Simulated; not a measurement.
# SmPd2B2, PBEsol: a self-consistent calculation at fixed positions

Program: an electronic-structure code (development build), plane waves with its own PAW datasets. The cell is a known structure type with other elements put in, at an estimated volume. It was generated, and needn't be a real material.

## Input

Lengths are in Å, energies in eV and positions fractional. Keys for the starting density, mixing and convergence are left out.

```yaml
crystal:
  lattice:
    - [0.0, 3.84301487, 0.0]
    - [3.84301487, 0.0, 0.0]
    - [1.92150744, 1.92150744, -4.7452171]
  atoms:
    - { symbol: Sm, position: [0.0, 0.0, 0.0] }
    - { symbol: Pd, position: [0.75, 0.25, 0.5] }
    - { symbol: Pd, position: [0.25, 0.75, 0.5] }
    - { symbol: B, position: [0.3814, 0.3814, 0.2372] }
    - { symbol: B, position: [0.6186, 0.6186, 0.7628] }
kpoints:
  mp_grid: { grid: [5, 5, 4], shift: [0.0, 0.0, 0.0] }
magnetization:
  spin_polarized: false
scf:
  occupations: { method: fermi_dirac, width: 0.049 }
  lower_state_search: "off"
hamiltonian:
  pseudopotentials: { kind: paw }
  xc: pbesol
basis:
  ecutwfc: 420
```

## Result

- Free energy: -22260.4718 eV per cell, -4452.0944 eV per atom (its zero depends on the PAW datasets)
- Energy extrapolated to zero smearing: -22260.3204 eV per cell
- Valence electrons: 58
- k-points at the start of the run: 33
- Spin: not polarised

Electrons near each atom are the smooth valence density's integral over a sphere (radii in Å: Sm 1.40, Pd 1.40, B 1.15). The spheres may overlap, only waves up to 11 Å⁻¹ are summed, and the values aren't ionic charges.

| Atom | Electrons |
|---|---|
| Sm 1 | 13.76 |
| Pd 2 | 17.61 |
| Pd 3 | 17.61 |
| B 4 | 2.62 |
| B 5 | 2.62 |

Long-wave Fourier components of the smooth valence density, as its integral over the cell times exp(-iG·r), in electrons:

| h k l | d, Å | Re | Im |
|---|---|---|---|
| 0 0 1 | 4.745 | -17.4 | 0.00 |
| 0 1 1 | 3.562 | 7.58 | 0.00 |
| 1 0 1 | 3.562 | 7.58 | 0.00 |
| 0 1 0 | 3.562 | 7.58 | 0.00 |
| 1 0 0 | 3.562 | 7.58 | 0.00 |
| 1 1 1 | 2.717 | -11.3 | 0.00 |
| 1 -1 0 | 2.717 | -11.3 | 0.00 |
| 0 1 2 | 2.442 | 7.87 | 0.00 |
| 0 1 -1 | 2.442 | 7.87 | 0.00 |
| 1 0 2 | 2.442 | 7.87 | 0.00 |
| 1 0 -1 | 2.442 | 7.87 | 0.00 |
| 0 0 2 | 2.373 | 23.3 | 0.00 |
| 1 1 2 | 2.358 | 24.9 | 0.00 |
| 1 1 0 | 2.358 | 24.9 | 0.00 |

This state isn't known to be the ground state.
